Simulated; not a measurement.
# Pd2SnMn, r2SCAN: a self-consistent calculation at fixed positions

Program: an electronic-structure code (development build), plane waves with its own PAW datasets. The cell matches entry 1539374 of the Crystallography Open Database, at 0.975 times its volume per atom.

## Input

Lengths are in Å, energies in eV and positions fractional. Keys for the starting density, mixing and convergence are left out.

```yaml
crystal:
  lattice:
    - [0.0, 3.164, 3.164]
    - [3.164, 0.0, 3.164]
    - [3.164, 3.164, 0.0]
  atoms:
    - { symbol: Pd, position: [0.5, 0.5, 0.5] }
    - { symbol: Sn, position: [0.75, 0.75, 0.75] }
    - { symbol: Mn, position: [0.25, 0.25, 0.25] }
    - { symbol: Pd, position: [0.0, 0.0, 0.0] }
kpoints:
  mp_grid: { grid: [5, 5, 5], shift: [0.0, 0.0, 0.0] }
magnetization:
  spin_polarized: false
scf:
  occupations: { method: cold, width: 0.2904 }
  lower_state_search: "off"
hamiltonian:
  pseudopotentials: { kind: paw }
  xc: r2scan
basis:
  ecutwfc: 500
```

## Result

- Free energy: -23913.0666 eV per cell, -5978.2666 eV per atom (its zero depends on the PAW datasets)
- Energy extrapolated to zero smearing: -23913.0605 eV per cell
- Valence electrons: 65
- k-points at the start of the run: 10
- Spin: not polarised

Electrons near each atom are the smooth valence density's integral over a sphere (radii in Å: Pd 1.40, Sn 1.40, Mn 1.40). The spheres may overlap, only waves up to 11 Å⁻¹ are summed, and the values aren't ionic charges.

| Atom | Electrons |
|---|---|
| Pd 1 | 17.44 |
| Sn 2 | 12.40 |
| Mn 3 | 14.30 |
| Pd 4 | 17.44 |

Long-wave Fourier components of the smooth valence density, as its integral over the cell times exp(-iG·r), in electrons:

| h k l | d, Å | Re | Im |
|---|---|---|---|
| 0 0 1 | 3.654 | 0.00 | -2.11 |
| 0 1 0 | 3.654 | 0.00 | -2.11 |
| 1 0 0 | 3.654 | 0.00 | -2.11 |
| 1 1 1 | 3.654 | 0.00 | 2.11 |
| 0 1 1 | 3.164 | 5.09 | 0.00 |
| 1 0 1 | 3.164 | 5.09 | 0.00 |
| 1 1 0 | 3.164 | 5.09 | 0.00 |
| 0 1 -1 | 2.237 | 31.6 | 0.00 |
| 1 0 -1 | 2.237 | 31.6 | 0.00 |
| 1 1 2 | 2.237 | 31.6 | 0.00 |
| 1 2 1 | 2.237 | 31.6 | 0.00 |
| 1 -1 0 | 2.237 | 31.6 | 0.00 |
| 2 1 1 | 2.237 | 31.6 | 0.00 |
| 1 2 2 | 1.908 | 0.00 | -2.25 |

This state isn't known to be the ground state.
